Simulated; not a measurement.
# Pb2Ag2Br2O2, PBEsol: a self-consistent calculation at fixed positions

Program: an electronic-structure code (development build), plane waves with its own PAW datasets. The cell is strained, with displaced atoms. It was generated, and needn't be a real material.

## Input

Lengths are in Å, energies in eV and positions fractional. Keys for the starting density, mixing and convergence are left out.

```yaml
crystal:
  lattice:
    - [4.034481, 0.019547, 0.03093]
    - [0.019547, 3.918863, -0.070814]
    - [0.086007, -0.196913, 11.146564]
  atoms:
    - { symbol: Pb, position: [0.216427, 0.274216, 0.897792] }
    - { symbol: Pb, position: [0.741643, 0.767819, 0.11344] }
    - { symbol: Ag, position: [0.276521, 0.231569, 0.346124] }
    - { symbol: Ag, position: [0.780488, 0.79144, 0.656687] }
    - { symbol: Br, position: [0.294342, 0.281162, 0.587221] }
    - { symbol: Br, position: [0.747129, 0.784367, 0.390724] }
    - { symbol: O, position: [0.740663, 0.213221, 0.992444] }
    - { symbol: O, position: [0.258767, 0.763837, 0.991847] }
kpoints:
  mp_grid: { grid: [5, 5, 2], shift: [0.0, 0.0, 0.0] }
magnetization:
  spin_polarized: false
scf:
  occupations: { method: fermi_dirac, width: 0.0736 }
  lower_state_search: "off"
hamiltonian:
  pseudopotentials: { kind: paw }
  xc: pbesol
basis:
  ecutwfc: 420
```

## Result

- Free energy: -45147.6173 eV per cell, -5643.4522 eV per atom (its zero depends on the PAW datasets)
- Energy extrapolated to zero smearing: -45147.6129 eV per cell
- Valence electrons: 92
- k-points at the start of the run: 26
- Spin: not polarised

Electrons near each atom are the smooth valence density's integral over a sphere (radii in Å: Pb 1.40, Ag 1.40, Br 1.40, O 0.95). The spheres may overlap, only waves up to 11 Å⁻¹ are summed, and the values aren't ionic charges.

| Atom | Electrons |
|---|---|
| Pb 1 | 12.09 |
| Pb 2 | 11.95 |
| Ag 3 | 17.92 |
| Ag 4 | 17.81 |
| Br 5 | 6.06 |
| Br 6 | 6.09 |
| O 7 | 5.61 |
| O 8 | 5.61 |

Long-wave Fourier components of the smooth valence density, as its integral over the cell times exp(-iG·r), in electrons:

| h k l | d, Å | Re | Im |
|---|---|---|---|
| 0 0 1 | 11.140 | 1.12 | -0.67 |
| 0 0 2 | 5.570 | 7.16 | 1.51 |
| 1 0 0 | 4.034 | 0.00 | 0.29 |
| 0 1 0 | 3.917 | 6.84 | -0.25 |
| 1 0 1 | 3.812 | -6.15 | 5.39 |
| 1 0 -1 | 3.774 | 8.99 | -4.99 |
| 0 1 -1 | 3.737 | 5.81 | 1.12 |
| 0 0 3 | 3.713 | 32.1 | 2.07 |
| 0 1 1 | 3.654 | -9.30 | -0.08 |
| 1 0 2 | 3.292 | 33.5 | -3.96 |
| 0 1 -2 | 3.259 | -34.7 | 0.25 |
| 1 0 -2 | 3.243 | -34.7 | -0.53 |
| 0 1 2 | 3.151 | 32.6 | -4.34 |
| 1 1 0 | 2.825 | -33.2 | 8.14 |

This state isn't known to be the ground state.
